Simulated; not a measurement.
# CoCs2F6, r2SCAN: a self-consistent calculation at fixed positions

Program: an electronic-structure code (development build), plane waves with its own PAW datasets. The cell is a known structure type with other elements put in, at an estimated volume. It was generated, and needn't be a real material.

## Input

Lengths are in Å, energies in eV and positions fractional. Keys for the starting density, mixing and convergence are left out.

```yaml
crystal:
  lattice:
    - [6.21557303, 0.0, 0.0]
    - [-3.10778651, 5.38284799, 0.0]
    - [0.0, 0.0, 5.00607241]
  atoms:
    - { symbol: Co, position: [0.0, 0.0, 0.0] }
    - { symbol: Cs, position: [0.6667, 0.3333, 0.3072] }
    - { symbol: Cs, position: [0.3333, 0.6667, 0.6928] }
    - { symbol: F, position: [0.144, 0.856, 0.2083] }
    - { symbol: F, position: [0.144, 0.288, 0.2083] }
    - { symbol: F, position: [0.712, 0.856, 0.2083] }
    - { symbol: F, position: [0.856, 0.144, 0.7917] }
    - { symbol: F, position: [0.288, 0.144, 0.7917] }
    - { symbol: F, position: [0.856, 0.712, 0.7917] }
kpoints:
  mp_grid: { grid: [4, 4, 4], shift: [0.0, 0.0, 0.0] }
magnetization:
  spin_polarized: false
scf:
  occupations: { method: gaussian, width: 0.0314 }
  lower_state_search: "off"
hamiltonian:
  pseudopotentials: { kind: paw }
  xc: r2scan
basis:
  ecutwfc: 500
```

## Result

- Free energy: -21366.7614 eV per cell, -2374.0846 eV per atom (its zero depends on the PAW datasets)
- Energy extrapolated to zero smearing: -21366.7532 eV per cell
- Valence electrons: 77
- k-points at the start of the run: 24
- Spin: not polarised

Electrons near each atom are the smooth valence density's integral over a sphere (radii in Å: Co 1.39, Cs 1.40, F 0.96). The spheres may overlap, only waves up to 11 Å⁻¹ are summed, and the values aren't ionic charges.

| Atom | Electrons |
|---|---|
| Co 1 | 17.69 |
| Cs 2 | 6.67 |
| Cs 3 | 6.67 |
| F 4 | 6.67 |
| F 5 | 6.67 |
| F 6 | 6.67 |
| F 7 | 6.67 |
| F 8 | 6.67 |
| F 9 | 6.67 |

Long-wave Fourier components of the smooth valence density, as the integral over the cell of the density times exp(-iG·r), in electrons:

| h k l | d, Å | Re | Im |
|---|---|---|---|
| 0 1 0 | 5.383 | 22.0 | 0.00 |
| 1 0 0 | 5.383 | 22.0 | 0.00 |
| 1 -1 0 | 5.383 | 21.9 | 0.00 |
| 0 0 1 | 5.006 | 20.6 | 0.00 |
| 0 1 1 | 3.666 | 18.0 | 0.00 |
| 0 1 -1 | 3.666 | 17.7 | 0.00 |
| 1 0 1 | 3.666 | 17.7 | 0.00 |
| 1 0 -1 | 3.666 | 18.0 | 0.00 |
| 1 -1 1 | 3.666 | 18.0 | 0.00 |
| 1 -1 -1 | 3.666 | 17.7 | 0.00 |
| 1 1 0 | 3.108 | 9.63 | 0.00 |
| 1 -2 0 | 3.108 | 9.63 | 0.00 |
| 2 -1 0 | 3.108 | 9.63 | 0.00 |
| 0 2 0 | 2.691 | -4.77 | 0.00 |

This state isn't known to be the ground state. Spin polarisation was switched off, and a magnetic state may lie much lower.
